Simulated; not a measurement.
# NbN, r2SCAN: a self-consistent calculation at fixed positions

Program: an electronic-structure code (development build), plane waves with its own PAW datasets. The cell matches entry 1537803 of the Crystallography Open Database, at 1.017 times its volume per atom.

## Input

Lengths are in Å, energies in eV and positions fractional. Keys for the starting density, mixing and convergence are left out.

```yaml
crystal:
  lattice:
    - [0.0, 2.20012484, 2.20012484]
    - [2.20012484, 0.0, 2.20012484]
    - [2.20012484, 2.20012484, 0.0]
  atoms:
    - { symbol: Nb, position: [0.5, 0.5, 0.5] }
    - { symbol: "N", position: [0.0, 0.0, 0.0] }
kpoints:
  mp_grid: { grid: [7, 7, 7], shift: [0.0, 0.0, 0.0] }
magnetization:
  spin_polarized: false
scf:
  occupations: { method: fermi_dirac }
  lower_state_search: "off"
hamiltonian:
  pseudopotentials: { kind: paw }
  xc: r2scan
basis:
  ecutwfc: 500
```

## Result

- Free energy: -4950.6839 eV per cell, -2475.3420 eV per atom (its zero depends on the PAW datasets)
- Energy extrapolated to zero smearing: -4950.6691 eV per cell
- Valence electrons: 18
- k-points at the start of the run: 20
- Spin: not polarised

Electrons near each atom are the smooth valence density's integral over a sphere (radii in Å: Nb 1.40, N 1.02). The spheres may overlap, only waves up to 11 Å⁻¹ are summed, and the values aren't ionic charges.

| Atom | Electrons |
|---|---|
| Nb 1 | 11.72 |
| N 2 | 5.13 |

Long-wave Fourier components of the smooth valence density, as its integral over the cell times exp(-iG·r), in electrons:

| h k l | d, Å | Re | Im |
|---|---|---|---|
| 0 0 1 | 2.541 | -2.56 | 0.00 |
| 0 1 0 | 2.541 | -2.56 | 0.00 |
| 1 0 0 | 2.541 | -2.56 | 0.00 |
| 1 1 1 | 2.541 | -2.56 | 0.00 |
| 0 1 1 | 2.200 | 6.85 | 0.00 |
| 1 0 1 | 2.200 | 6.85 | 0.00 |
| 1 1 0 | 2.200 | 6.85 | 0.00 |
| 1 2 1 | 1.556 | 3.17 | 0.00 |
| 2 1 1 | 1.556 | 3.17 | 0.00 |
| 0 1 -1 | 1.556 | 3.17 | 0.00 |
| 1 0 -1 | 1.556 | 3.17 | 0.00 |
| 1 1 2 | 1.556 | 3.17 | 0.00 |
| 1 -1 0 | 1.556 | 3.17 | 0.00 |
| 0 1 2 | 1.327 | -0.43 | 0.00 |

This state isn't known to be the ground state.
